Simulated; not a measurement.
# Se4Rh2Ni, PBE: a self-consistent calculation at fixed positions

Program: an electronic-structure code (development build), plane waves with its own PAW datasets. The cell is strained, with displaced atoms. It was generated, and needn't be a real material.

## Input

Lengths are in Å, energies in eV and positions fractional. Keys for the starting density, mixing and convergence are left out.

```yaml
crystal:
  lattice:
    - [-0.008705, 3.622838, 0.017983]
    - [6.173605, -1.82611, -0.010773]
    - [2.990627, -0.034361, -5.527473]
  atoms:
    - { symbol: Se, position: [0.167202, 0.260306, 0.524722] }
    - { symbol: Se, position: [0.859059, 0.749489, 0.452355] }
    - { symbol: Se, position: [0.61509, 0.274492, 0.021422] }
    - { symbol: Se, position: [0.34516, 0.733174, 0.975157] }
    - { symbol: Rh, position: [0.750005, 0.476868, 0.271654] }
    - { symbol: Rh, position: [0.225492, 0.528349, 0.703622] }
    - { symbol: Ni, position: [0.990248, 0.994013, 0.017417] }
kpoints:
  mp_grid: { grid: [5, 4, 3], shift: [0.5, 0.5, 0.0] }
magnetization:
  spin_polarized: false
scf:
  occupations: { method: fermi_dirac }
  lower_state_search: "off"
hamiltonian:
  pseudopotentials: { kind: paw }
  xc: pbe
basis:
  ecutwfc: 420
```

## Result

- Free energy: -40523.7009 eV per cell, -5789.1001 eV per atom (its zero depends on the PAW datasets)
- Energy extrapolated to zero smearing: -40523.6317 eV per cell
- Valence electrons: 116
- k-points at the start of the run: 30
- Spin: not polarised

Electrons near each atom are the smooth valence density's integral over a sphere (radii in Å: Se 1.40, Rh 1.40, Ni 1.38). The spheres may overlap, only waves up to 11 Å⁻¹ are summed, and the values aren't ionic charges.

| Atom | Electrons |
|---|---|
| Se 1 | 15.29 |
| Se 2 | 15.33 |
| Se 3 | 15.17 |
| Se 4 | 15.16 |
| Rh 5 | 16.67 |
| Rh 6 | 16.56 |
| Ni 7 | 17.65 |

Long-wave Fourier components of the smooth valence density, as the integral over the cell of the density times exp(-iG·r), in electrons:

| h k l | d, Å | Re | Im |
|---|---|---|---|
| 0 0 1 | 5.526 | 10.6 | -3.94 |
| 0 1 0 | 5.425 | -17.0 | 1.20 |
| 0 1 1 | 5.348 | 17.4 | -0.67 |
| 1 0 0 | 3.437 | 14.0 | -2.01 |
| 1 -1 0 | 3.436 | 12.4 | -3.44 |
| 0 1 -1 | 3.187 | 18.1 | 1.72 |
| 1 -1 -1 | 3.153 | 9.66 | 2.31 |
| 0 1 2 | 3.140 | 15.4 | -0.71 |
| 1 0 1 | 3.123 | 14.6 | 1.03 |
| 0 2 1 | 3.084 | 17.0 | 0.61 |
| 0 0 2 | 2.763 | 32.7 | -2.61 |
| 1 0 -1 | 2.749 | -37.2 | 2.77 |
| 1 -1 1 | 2.728 | -38.4 | -7.00 |
| 0 2 0 | 2.713 | -8.22 | 2.56 |

This state isn't known to be the ground state. Spin polarisation was switched off, and a magnetic state may lie much lower.
